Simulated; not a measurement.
# EuF2, a composed functional: a self-consistent calculation at fixed positions

Program: an electronic-structure code (development build), plane waves with its own PAW datasets. The cell matches entry 9009013 of the Crystallography Open Database, at 1.029 times its volume per atom.

## Input

Lengths are in Å, energies in eV and positions fractional. Keys for the starting density, mixing and convergence are left out.

```yaml
crystal:
  lattice:
    - [0.0, 2.92611182, 2.92611182]
    - [2.92611182, 0.0, 2.92611182]
    - [2.92611182, 2.92611182, 0.0]
  atoms:
    - { symbol: Eu, position: [0.0, 0.0, 0.0] }
    - { symbol: F, position: [0.25, 0.25, 0.25] }
    - { symbol: F, position: [0.75, 0.75, 0.75] }
kpoints:
  mp_grid: { grid: [5, 5, 5], shift: [0.0, 0.0, 0.0] }
magnetization:
  spin_polarized: false
scf:
  occupations: { method: cold, width: 0.0223 }
  lower_state_search: "off"
hamiltonian:
  pseudopotentials: { kind: paw }
  xc: { exchange: { pbe: 0.85, b88: 0.15 }, correlation: pbe }
basis:
  ecutwfc: 420
```

## Result

- Free energy: -10386.1607 eV per cell, -3462.0536 eV per atom (its zero depends on the PAW datasets)
- Energy extrapolated to zero smearing: -10386.1624 eV per cell
- Valence electrons: 31
- k-points at the start of the run: 10
- Spin: not polarised

Electrons near each atom are the smooth valence density's integral over a sphere (radii in Å: Eu 1.40, F 0.96). The spheres may overlap, only waves up to 11 Å⁻¹ are summed, and the values aren't ionic charges.

| Atom | Electrons |
|---|---|
| Eu 1 | 14.78 |
| F 2 | 6.71 |
| F 3 | 6.71 |

Long-wave Fourier components of the smooth valence density, as its integral over the cell times exp(-iG·r), in electrons:

| h k l | d, Å | Re | Im |
|---|---|---|---|
| 0 0 1 | 3.379 | 10.8 | 0.00 |
| 0 1 0 | 3.379 | 10.8 | 0.00 |
| 1 0 0 | 3.379 | 10.8 | 0.00 |
| 1 1 1 | 3.379 | 10.8 | 0.00 |
| 0 1 1 | 2.926 | -1.33 | 0.00 |
| 1 0 1 | 2.926 | -1.33 | 0.00 |
| 1 1 0 | 2.926 | -1.33 | 0.00 |
| 1 2 1 | 2.069 | 14.7 | 0.00 |
| 2 1 1 | 2.069 | 14.7 | 0.00 |
| 0 1 -1 | 2.069 | 14.7 | 0.00 |
| 1 0 -1 | 2.069 | 14.7 | 0.00 |
| 1 1 2 | 2.069 | 14.7 | 0.00 |
| 1 -1 0 | 2.069 | 14.7 | 0.00 |
| 0 1 2 | 1.764 | 4.80 | 0.00 |

A later search on this cell and these settings reached a state 7.7 meV per atom lower, so the state above isn't the ground state.
